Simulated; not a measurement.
# Pt4Si4, PBEsol: a self-consistent calculation at fixed positions

Program: an electronic-structure code (development build), plane waves with its own PAW datasets. The cell matches entry 9008940 of the Crystallography Open Database, at 1.045 times its volume per atom.

## Input

Lengths are in Å, energies in eV and positions fractional. Keys for the starting density, mixing and convergence are left out.

```yaml
crystal:
  lattice:
    - [6.01914, 0.0, 0.0]
    - [0.0, 5.677189, 0.0]
    - [0.0, 0.0, 3.655927]
  atoms:
    - { symbol: Pt, position: [0.195, 0.01, 0.25] }
    - { symbol: Pt, position: [0.805, 0.99, 0.75] }
    - { symbol: Pt, position: [0.695, 0.49, 0.75] }
    - { symbol: Pt, position: [0.305, 0.51, 0.25] }
    - { symbol: Si, position: [0.59, 0.195, 0.25] }
    - { symbol: Si, position: [0.41, 0.805, 0.75] }
    - { symbol: Si, position: [0.09, 0.305, 0.75] }
    - { symbol: Si, position: [0.91, 0.695, 0.25] }
kpoints:
  mp_grid: { grid: [3, 3, 5], shift: [0.0, 0.5, 0.5] }
magnetization:
  spin_polarized: false
scf:
  occupations: { method: fermi_dirac }
  lower_state_search: "off"
hamiltonian:
  pseudopotentials: { kind: paw }
  xc: pbesol
basis:
  ecutwfc: 420
```

## Result

- Free energy: -52026.8731 eV per cell, -6503.3591 eV per atom (its zero depends on the PAW datasets)
- Energy extrapolated to zero smearing: -52026.8452 eV per cell
- Valence electrons: 88
- k-points at the start of the run: 12
- Spin: not polarised

Electrons near each atom are the smooth valence density's integral over a sphere (radii in Å: Pt 1.40, Si 1.40). The spheres may overlap, only waves up to 11 Å⁻¹ are summed, and the values aren't ionic charges.

| Atom | Electrons |
|---|---|
| Pt 1 | 17.21 |
| Pt 2 | 17.21 |
| Pt 3 | 17.21 |
| Pt 4 | 17.21 |
| Si 5 | 3.55 |
| Si 6 | 3.55 |
| Si 7 | 3.55 |
| Si 8 | 3.55 |

Long-wave Fourier components of the smooth valence density, as its integral over the cell times exp(-iG·r), in electrons:

| h k l | d, Å | Re | Im |
|---|---|---|---|
| 1 1 0 | 4.130 | 16.1 | 0.00 |
| 1 -1 0 | 4.130 | 16.1 | 0.00 |
| 1 0 1 | 3.125 | -39.8 | 0.00 |
| 1 0 -1 | 3.125 | 39.8 | 0.00 |
| 2 0 0 | 3.010 | -31.8 | 0.00 |
| 0 2 0 | 2.839 | 38.2 | 0.00 |
| 1 1 1 | 2.737 | 1.50 | 0.00 |
| 1 1 -1 | 2.737 | -1.50 | 0.00 |
| 1 -1 1 | 2.737 | -1.50 | 0.00 |
| 1 -1 -1 | 2.737 | 1.50 | 0.00 |
| 2 1 0 | 2.659 | -3.76 | 0.00 |
| 2 -1 0 | 2.659 | 3.76 | 0.00 |
| 1 2 0 | 2.567 | -3.54 | 0.00 |
| 1 -2 0 | 2.567 | 3.54 | 0.00 |

This state isn't known to be the ground state.
